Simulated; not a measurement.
# BrSmBi2O4, PBE: a self-consistent calculation at fixed positions

Program: an electronic-structure code (development build), plane waves with its own PAW datasets. The cell is strained, with displaced atoms. It was generated, and needn't be a real material.

## Input

Lengths are in Å, energies in eV and positions fractional. Keys for the starting density, mixing and convergence are left out.

```yaml
crystal:
  lattice:
    - [4.097587, -0.015617, 0.044198]
    - [-0.015617, 4.043208, 0.035462]
    - [0.103971, 0.08342, 9.314234]
  atoms:
    - { symbol: Br, position: [0.045808, 0.999094, 0.512779] }
    - { symbol: Sm, position: [0.061181, 0.002537, 0.028144] }
    - { symbol: Bi, position: [0.499123, 0.508461, 0.677362] }
    - { symbol: Bi, position: [0.529671, 0.482622, 0.283546] }
    - { symbol: O, position: [0.48903, 0.022425, 0.827775] }
    - { symbol: O, position: [0.966959, 0.510563, 0.850839] }
    - { symbol: O, position: [0.495208, 0.998547, 0.175615] }
    - { symbol: O, position: [0.977034, 0.501635, 0.158602] }
kpoints:
  mp_grid: { grid: [5, 5, 2], shift: [0.5, 0.0, 0.0] }
magnetization:
  spin_polarized: false
scf:
  occupations: { method: fermi_dirac }
  lower_state_search: "off"
hamiltonian:
  pseudopotentials: { kind: paw }
  xc: pbe
basis:
  ecutwfc: 420
```

## Result

- Free energy: -38088.6660 eV per cell, -4761.0833 eV per atom (its zero depends on the PAW datasets)
- Energy extrapolated to zero smearing: -38088.2859 eV per cell
- Valence electrons: 77
- k-points at the start of the run: 26
- Spin: not polarised

Electrons near each atom are the smooth valence density's integral over a sphere (radii in Å: Br 1.40, Sm 1.40, Bi 1.40, O 0.95). The spheres may overlap, only waves up to 11 Å⁻¹ are summed, and the values aren't ionic charges.

| Atom | Electrons |
|---|---|
| Br 1 | 6.07 |
| Sm 2 | 13.59 |
| Bi 3 | 12.48 |
| Bi 4 | 12.69 |
| O 5 | 5.47 |
| O 6 | 5.45 |
| O 7 | 5.66 |
| O 8 | 5.65 |

Long-wave Fourier components of the smooth valence density, as its integral over the cell times exp(-iG·r), in electrons:

| h k l | d, Å | Re | Im |
|---|---|---|---|
| 0 0 1 | 9.312 | 11.3 | -3.30 |
| 0 0 2 | 4.656 | -10.9 | -8.53 |
| 1 0 0 | 4.097 | -5.74 | -2.26 |
| 0 1 0 | 4.043 | -4.74 | -0.99 |
| 1 0 1 | 3.781 | 14.1 | -3.17 |
| 0 1 1 | 3.733 | 10.3 | -0.98 |
| 1 0 -1 | 3.720 | 11.8 | -1.29 |
| 0 1 -1 | 3.684 | 12.3 | 0.40 |
| 1 0 2 | 3.110 | 22.8 | -5.77 |
| 0 0 3 | 3.104 | -0.68 | 2.20 |
| 0 1 2 | 3.080 | 22.3 | 0.00 |
| 1 0 -2 | 3.042 | 26.4 | -5.26 |
| 0 1 -2 | 3.026 | 19.9 | 1.24 |
| 1 -1 0 | 2.889 | 7.80 | -8.42 |

This state isn't known to be the ground state.
